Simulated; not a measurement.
# OsSiCu2S4, PBE: a self-consistent calculation at fixed positions

Program: an electronic-structure code (development build), plane waves with its own PAW datasets. The cell is a known structure type with other elements put in, at an estimated volume. It was generated, and needn't be a real material.

## Input

Lengths are in Å, energies in eV and positions fractional. Keys for the starting density, mixing and convergence are left out.

```yaml
crystal:
  lattice:
    - [0.0, 5.26925138, 0.0]
    - [5.26925138, 0.0, 0.0]
    - [2.63462619, 2.63462619, -5.16275381]
  atoms:
    - { symbol: Os, position: [0.0, 0.0, 0.0], spin: 2, spin_axis: [0.4138, 0.4138, -0.81088] }
    - { symbol: Si, position: [0.5, 0.5, 0.0] }
    - { symbol: Cu, position: [0.75, 0.25, 0.5], spin: -1, spin_axis: [0.4138, 0.4138, -0.81088] }
    - { symbol: Cu, position: [0.25, 0.75, 0.5], spin: 1, spin_axis: [0.4138, 0.4138, -0.81088] }
    - { symbol: S, position: [0.3931, 0.3931, 0.7534] }
    - { symbol: S, position: [0.6069, 0.1465, 0.2466] }
    - { symbol: S, position: [0.8535, 0.8535, 0.7534] }
    - { symbol: S, position: [0.1465, 0.6069, 0.2466] }
kpoints:
  mp_grid: { grid: [4, 4, 4], shift: [0.0, 0.0, 0.5] }
magnetization:
  noncollinear: true
  spin_orbit: false
scf:
  occupations: { method: fermi_dirac, width: 0.0214 }
hamiltonian:
  pseudopotentials: { kind: paw }
  xc: pbe
basis:
  ecutwfc: 420
```

## Result

- Free energy: -28879.4038 eV per cell, -3609.9255 eV per atom (its zero depends on the PAW datasets)
- Energy extrapolated to zero smearing: -28879.3998 eV per cell
- Valence electrons: 82
- k-points at the start of the run: 12
- Spin: spinor wavefunctions, with every site's spin moment under 0.01 μB

Electrons near each atom are the smooth valence density's integral over a sphere (radii in Å: Os 1.40, Si 1.40, Cu 1.40, S 1.32). The spheres may overlap, only waves up to 11 Å⁻¹ are summed, and the values aren't ionic charges.

| Atom | Electrons |
|---|---|
| Os 1 | 14.87 |
| Si 2 | 4.16 |
| Cu 3 | 18.84 |
| Cu 4 | 18.84 |
| S 5 | 5.62 |
| S 6 | 5.62 |
| S 7 | 5.62 |
| S 8 | 5.62 |

Long-wave Fourier components of the smooth valence density, as its integral over the cell times exp(-iG·r), in electrons:

| h k l | d, Å | Re | Im |
|---|---|---|---|
| 0 0 1 | 5.163 | -18.4 | 0.00 |
| 0 1 0 | 4.693 | 8.70 | 0.00 |
| 0 1 1 | 4.693 | 8.70 | 0.00 |
| 1 0 0 | 4.693 | 8.70 | 0.00 |
| 1 0 1 | 4.693 | 8.70 | 0.00 |
| 1 1 1 | 3.726 | -18.9 | 0.00 |
| 1 -1 0 | 3.726 | -18.9 | 0.00 |
| 1 1 2 | 3.021 | 39.4 | -10.3 |
| 1 1 0 | 3.021 | 39.4 | 10.3 |
| 1 -1 1 | 3.021 | 39.4 | 10.3 |
| 1 -1 -1 | 3.021 | 39.4 | -10.3 |
| 0 1 2 | 2.882 | 8.65 | 0.00 |
| 0 1 -1 | 2.882 | 8.65 | 0.00 |
| 1 0 2 | 2.882 | 8.65 | 0.00 |

This state isn't known to be the ground state.
